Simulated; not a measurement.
# MgMo, a composed functional: a self-consistent calculation at fixed positions

Program: an electronic-structure code (development build), plane waves with its own PAW datasets. The cell is a known structure type with other elements put in, at an estimated volume. It was generated, and needn't be a real material.

## Input

Lengths are in Å, energies in eV and positions fractional. Keys for the starting density, mixing and convergence are left out.

```yaml
crystal:
  lattice:
    - [0.0, 2.362263, 2.362263]
    - [2.362263, 0.0, 2.362263]
    - [2.362263, 2.362263, 0.0]
  atoms:
    - { symbol: Mg, position: [0.0, 0.0, 0.0] }
    - { symbol: Mo, position: [0.5, 0.5, 0.5] }
kpoints:
  mp_grid: { grid: [4, 4, 4], shift: [0, 0, 0] }
magnetization:
  spin_polarized: false
scf:
  occupations: { method: gaussian, width: 0.1146 }
hamiltonian:
  pseudopotentials: { kind: paw }
  xc:
    exchange: pbe
    correlation: pbe
    exx: [{ coeff: 0.352, omega: 0.823 }, { coeff: 0.067 }]
basis:
  ecutwfc: 420
```

## Result

The hybrid ran on the mesh above. Its free energy and density were then corrected to a 7×7×7 mesh, by adding the change that a PBE run showed between the two meshes.

- Free energy: -6878.4789 eV per cell, -3439.2394 eV per atom (its zero depends on the PAW datasets)
- Valence electrons: 24
- k-points at the start of the run: 8
- Spin: not polarised

Electrons near each atom are the smooth valence density's integral over a sphere (radii in Å: Mg 1.40, Mo 1.40). The spheres may overlap, only waves up to 11 Å⁻¹ are summed, and the values aren't ionic charges.

| Atom | Electrons |
|---|---|
| Mg 1 | 10.57 |
| Mo 2 | 12.99 |

Long-wave Fourier components of the smooth valence density, as its integral over the cell times exp(-iG·r), in electrons:

| h k l | d, Å | Re | Im |
|---|---|---|---|
| 0 0 1 | 2.728 | -0.10 | 0.00 |
| 0 1 0 | 2.728 | -0.10 | 0.00 |
| 1 0 0 | 2.728 | -0.10 | 0.00 |
| 1 1 1 | 2.728 | -0.10 | 0.00 |
| 0 1 1 | 2.362 | 12.0 | 0.00 |
| 1 0 1 | 2.362 | 12.0 | 0.00 |
| 1 1 0 | 2.362 | 12.0 | 0.00 |
| 0 1 -1 | 1.670 | 8.00 | 0.00 |
| 1 0 -1 | 1.670 | 8.00 | 0.00 |
| 1 1 2 | 1.670 | 8.00 | 0.00 |
| 1 2 1 | 1.670 | 8.00 | 0.00 |
| 1 -1 0 | 1.670 | 8.00 | 0.00 |
| 2 1 1 | 1.670 | 8.00 | 0.00 |
| 0 1 2 | 1.425 | 2.41 | 0.00 |

This state isn't known to be the ground state.
